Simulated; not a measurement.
# Bi6PdTa2, a composed functional: a self-consistent calculation at fixed positions

Program: an electronic-structure code (development build), plane waves with its own PAW datasets. The cell is a known structure type with other elements put in, then strained and with its atoms displaced. It was generated, and needn't be a real material.

## Input

Lengths are in Å, energies in eV and positions fractional. Keys for the starting density, mixing and convergence are left out.

```yaml
crystal:
  lattice:
    - [0.028992, 3.67122, -0.020307]
    - [6.673528, -1.78339, 0.03518]
    - [-1.808295, 1.877446, -10.255691]
  atoms:
    - { symbol: Bi, position: [0.995152, 0.762612, 0.748619] }
    - { symbol: Bi, position: [0.976195, 0.211294, 0.247815] }
    - { symbol: Pd, position: [0.022622, 0.001891, 0.000934] }
    - { symbol: Bi, position: [0.789759, 0.688687, 0.123106] }
    - { symbol: Bi, position: [0.22713, 0.303823, 0.883093] }
    - { symbol: Ta, position: [0.321915, 0.909352, 0.290075] }
    - { symbol: Ta, position: [0.720186, 0.076363, 0.712551] }
    - { symbol: Bi, position: [0.338726, 0.222946, 0.545996] }
    - { symbol: Bi, position: [0.662829, 0.780748, 0.463166] }
kpoints:
  mp_grid: { grid: [3, 2, 1], shift: [0, 0, 0] }
magnetization:
  spin_polarized: false
scf:
  occupations: { method: gaussian, width: 0.16 }
hamiltonian:
  pseudopotentials: { kind: paw }
  xc: { exchange: pbe, correlation: pbe, exx: { coeff: 0.161 } }
basis:
  ecutwfc: 420
```

## Result

The hybrid ran on the mesh above. Its free energy and density were then corrected to a 5×3×2 mesh, by adding the change that a PBE run showed between the two meshes.

- Free energy: -101214.1729 eV per cell, -11246.0192 eV per atom (its zero depends on the PAW datasets)
- Valence electrons: 134
- k-points at the start of the run: 4
- Spin: not polarised

Electrons near each atom are the smooth valence density's integral over a sphere (radii in Å: Bi 1.40, Pd 1.40, Ta 1.40). The spheres may overlap, only waves up to 11 Å⁻¹ are summed, and the values aren't ionic charges.

| Atom | Electrons |
|---|---|
| Bi 1 | 12.91 |
| Bi 2 | 12.94 |
| Pd 3 | 17.40 |
| Bi 4 | 12.99 |
| Bi 5 | 12.99 |
| Ta 6 | 11.29 |
| Ta 7 | 11.27 |
| Bi 8 | 12.94 |
| Bi 9 | 12.96 |

Long-wave Fourier components of the smooth valence density, as its integral over the cell times exp(-iG·r), in electrons:

| h k l | d, Å | Re | Im |
|---|---|---|---|
| 0 0 1 | 10.238 | 4.87 | 0.33 |
| 0 1 0 | 6.580 | 35.2 | 0.73 |
| 0 1 -1 | 6.049 | -7.42 | -0.29 |
| 0 1 1 | 5.133 | 8.68 | -2.26 |
| 0 0 2 | 5.119 | -4.00 | -1.65 |
| 0 1 -2 | 4.444 | -5.26 | -1.45 |
| 0 1 2 | 3.730 | 5.24 | -0.96 |
| 1 0 0 | 3.522 | 20.3 | 0.30 |
| 1 -1 1 | 3.503 | 18.7 | -0.29 |
| 1 0 1 | 3.478 | 29.0 | -1.47 |
| 1 -1 0 | 3.436 | 32.0 | -0.70 |
| 0 0 3 | 3.413 | -1.29 | 1.29 |
| 0 2 -1 | 3.309 | 16.5 | -0.84 |
| 0 2 0 | 3.290 | -25.7 | -2.57 |

This state isn't known to be the ground state.
